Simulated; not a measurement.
# Os2Ga4, a composed functional: a self-consistent calculation at fixed positions

Program: an electronic-structure code (development build), plane waves with its own PAW datasets. The cell matches entry 1522721 of the Crystallography Open Database, at 0.972 times its volume per atom.

## Input

Lengths are in Å, energies in eV and positions fractional. Keys for the starting density, mixing and convergence are left out.

```yaml
crystal:
  lattice:
    - [0.0, 4.695048, 0.0]
    - [0.0, -2.347524, 4.332023]
    - [4.081918, 2.347524, 0.0]
  atoms:
    - { symbol: Os, position: [0.0, 0.0, 0.0] }
    - { symbol: Os, position: [0.25, 0.5, 0.5] }
    - { symbol: Ga, position: [0.67, 0.0, 0.66] }
    - { symbol: Ga, position: [0.33, 0.0, 0.34] }
    - { symbol: Ga, position: [0.58, 0.5, 0.84] }
    - { symbol: Ga, position: [0.92, 0.5, 0.16] }
kpoints:
  mp_grid: { grid: [3, 3, 3], shift: [0, 0, 0] }
magnetization:
  spin_polarized: false
scf:
  occupations: { method: fermi_dirac }
hamiltonian:
  pseudopotentials: { kind: paw }
  xc: { exchange: pbe, correlation: pbe, exx: { coeff: 0.07 } }
basis:
  ecutwfc: 420
```

## Result

The hybrid ran on the mesh above. Its free energy and density were then corrected to a 5×4×5 mesh, by adding the change that a PBE run showed between the two meshes.

- Free energy: -37901.9005 eV per cell, -6316.9834 eV per atom (its zero depends on the PAW datasets)
- Valence electrons: 84
- k-points at the start of the run: 8
- Spin: not polarised

Electrons near each atom are the smooth valence density's integral over a sphere (radii in Å: Os 1.40, Ga 1.40). The spheres may overlap, only waves up to 11 Å⁻¹ are summed, and the values aren't ionic charges.

| Atom | Electrons |
|---|---|
| Os 1 | 15.05 |
| Os 2 | 15.05 |
| Ga 3 | 12.57 |
| Ga 4 | 12.57 |
| Ga 5 | 12.57 |
| Ga 6 | 12.57 |

Long-wave Fourier components of the smooth valence density, as its integral over the cell times exp(-iG·r), in electrons:

| h k l | d, Å | Re | Im |
|---|---|---|---|
| 1 0 0 | 3.684 | 1.23 | -1.23 |
| 1 0 1 | 3.684 | 1.23 | 1.23 |
| 1 -1 0 | 3.684 | 1.23 | 1.23 |
| 1 -1 1 | 3.684 | 1.23 | -1.23 |
| 0 1 1 | 2.971 | -1.28 | 0.00 |
| 0 1 -1 | 2.971 | -1.28 | 0.00 |
| 1 1 0 | 2.355 | -0.83 | -0.83 |
| 1 1 1 | 2.355 | -0.83 | 0.83 |
| 1 -2 0 | 2.355 | -0.82 | 0.82 |
| 1 -2 1 | 2.355 | -0.82 | -0.82 |
| 1 0 2 | 2.272 | 21.6 | -21.6 |
| 1 0 -1 | 2.272 | 21.6 | 21.6 |
| 1 -1 2 | 2.272 | 21.6 | 21.6 |
| 1 -1 -1 | 2.272 | 21.6 | -21.6 |

This state isn't known to be the ground state.
